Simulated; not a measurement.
# Sn2Bi2Cl2S4, PBE: a self-consistent calculation at fixed positions

Program: an electronic-structure code (development build), plane waves with its own PAW datasets. The cell is a known structure type with other elements put in, then strained and with its atoms displaced. It was generated, and needn't be a real material.

## Input

Lengths are in Å, energies in eV and positions fractional. Keys for the starting density, mixing and convergence are left out.

```yaml
crystal:
  lattice:
    - [-6.103468, -0.037683, 0.002741]
    - [-0.037335, -6.03625, 0.004609]
    - [3.048708, 0.013705, 6.740302]
  atoms:
    - { symbol: Sn, position: [0.386172, 0.716645, 0.78414] }
    - { symbol: Sn, position: [0.613175, 0.277709, 0.224639] }
    - { symbol: Bi, position: [0.104495, 0.764566, 0.20287] }
    - { symbol: Bi, position: [0.880843, 0.247125, 0.821283] }
    - { symbol: Cl, position: [0.718375, 0.76487, 0.505346] }
    - { symbol: Cl, position: [0.241181, 0.276616, 0.48971] }
    - { symbol: S, position: [0.754223, 0.977647, 0.013134] }
    - { symbol: S, position: [0.216874, 0.520545, 0.975143] }
    - { symbol: S, position: [0.234901, 0.989325, 0.005125] }
    - { symbol: S, position: [0.758223, 0.473125, 0.038003] }
kpoints:
  mp_grid: { grid: [3, 3, 3], shift: [0.0, 0.0, 0.5] }
magnetization:
  spin_polarized: false
scf:
  occupations: { method: fermi_dirac, width: 0.0992 }
  lower_state_search: "off"
hamiltonian:
  pseudopotentials: { kind: paw }
  xc: pbe
basis:
  ecutwfc: 420
```

## Result

- Free energy: -42609.5951 eV per cell, -4260.9595 eV per atom (its zero depends on the PAW datasets)
- Energy extrapolated to zero smearing: -42609.5842 eV per cell
- Valence electrons: 96
- k-points at the start of the run: 14
- Spin: not polarised

Electrons near each atom are the smooth valence density's integral over a sphere (radii in Å: Sn 1.40, Bi 1.40, Cl 1.28, S 1.32). The spheres may overlap, only waves up to 11 Å⁻¹ are summed, and the values aren't ionic charges.

| Atom | Electrons |
|---|---|
| Sn 1 | 12.18 |
| Sn 2 | 12.24 |
| Bi 3 | 12.96 |
| Bi 4 | 12.90 |
| Cl 5 | 6.13 |
| Cl 6 | 6.13 |
| S 7 | 5.60 |
| S 8 | 5.61 |
| S 9 | 5.57 |
| S 10 | 5.71 |

Long-wave Fourier components of the smooth valence density, as its integral over the cell times exp(-iG·r), in electrons:

| h k l | d, Å | Re | Im |
|---|---|---|---|
| 0 0 1 | 6.742 | 21.5 | -2.04 |
| 0 1 0 | 6.036 | -3.49 | 0.76 |
| 1 0 0 | 5.562 | 1.77 | 0.81 |
| 1 0 -1 | 5.558 | 3.99 | 2.09 |
| 0 1 1 | 4.500 | -0.92 | -1.51 |
| 0 1 -1 | 4.494 | 1.38 | 0.84 |
| 1 1 0 | 4.115 | 20.3 | 0.56 |
| 1 1 -1 | 4.111 | -6.61 | -1.16 |
| 1 -1 -1 | 4.067 | 16.2 | -0.58 |
| 1 -1 0 | 4.066 | -14.1 | 1.47 |
| 1 0 1 | 3.620 | 6.44 | 0.08 |
| 1 0 -2 | 3.618 | 3.27 | -0.36 |
| 0 0 2 | 3.371 | -8.82 | 1.91 |
| 1 1 1 | 3.117 | 34.5 | -1.03 |

This state isn't known to be the ground state.
